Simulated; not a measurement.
# W2O4, r2SCAN +U: a self-consistent calculation at fixed positions

Program: an electronic-structure code (development build), plane waves with its own PAW datasets. The cell is a known structure type with other elements put in, at an estimated volume. It was generated, and needn't be a real material.

## Input

Lengths are in Å, energies in eV and positions fractional. Keys for the starting density, mixing and convergence are left out.

```yaml
crystal:
  lattice:
    - [4.73085919, 0.0, 0.0]
    - [0.0, 4.73085919, 0.0]
    - [0.0, 0.0, 3.10983822]
  atoms:
    - { symbol: W, position: [0.0, 0.0, 0.0], spin: -2.0 }
    - { symbol: W, position: [0.5, 0.5, 0.5], spin: -2.0 }
    - { symbol: O, position: [0.304, 0.304, 0.0] }
    - { symbol: O, position: [0.696, 0.696, 0.0] }
    - { symbol: O, position: [0.804, 0.196, 0.5] }
    - { symbol: O, position: [0.196, 0.804, 0.5] }
kpoints:
  mp_grid: { grid: [4, 4, 6], shift: [0.0, 0.0, 0.5] }
magnetization:
  spin_polarized: true
scf:
  occupations: { method: fermi_dirac, width: 0.0187 }
  lower_state_search: "off"
hamiltonian:
  pseudopotentials: { kind: paw }
  xc: r2scan
  hubbard:
    projectors: all-electron-ortho-atomic
    sites: [{ species: W, l: d, u_eff: 2.33 }]
basis:
  ecutwfc: 500
```

## Result

- Free energy: -23065.6477 eV per cell, -3844.2746 eV per atom (its zero depends on the PAW datasets)
- Valence electrons: 52
- Spin: collinear
- Total spin moment of the cell: about -4.0 μB

Electrons near each atom are the smooth valence density's integral over a sphere (radii in Å: W 1.40, O 0.95). The spheres may overlap, only waves up to 11 Å⁻¹ are summed, and the values aren't ionic charges. The spin moments are the program's own, from other spheres that don't overlap.

| Atom | Electrons | Spin moment, μB |
|---|---|---|
| W 1 | 12.77 | -1.04 |
| W 2 | 12.77 | -1.04 |
| O 3 | 5.85 | -0.01 |
| O 4 | 5.85 | -0.01 |
| O 5 | 5.85 | -0.01 |
| O 6 | 5.85 | -0.01 |

Long-wave Fourier components of the smooth valence density, as its integral over the cell times exp(-iG·r), in electrons:

| h k l | d, Å | Re | Im |
|---|---|---|---|
| 1 1 0 | 3.345 | 18.2 | 0.00 |
| 1 -1 0 | 3.345 | 18.2 | 0.00 |
| 0 1 1 | 2.599 | 6.71 | 0.00 |
| 0 1 -1 | 2.599 | 6.71 | 0.00 |
| 1 0 1 | 2.599 | 6.71 | 0.00 |
| 1 0 -1 | 2.599 | 6.71 | 0.00 |
| 0 2 0 | 2.365 | -0.79 | 0.00 |
| 2 0 0 | 2.365 | -0.79 | 0.00 |
| 1 1 1 | 2.278 | -12.7 | 0.00 |
| 1 1 -1 | 2.278 | -12.7 | 0.00 |
| 1 -1 1 | 2.278 | 12.7 | 0.00 |
| 1 -1 -1 | 2.278 | 12.7 | 0.00 |
| 1 2 0 | 2.116 | 7.81 | 0.00 |
| 1 -2 0 | 2.116 | -7.81 | 0.00 |

This state isn't known to be the ground state.
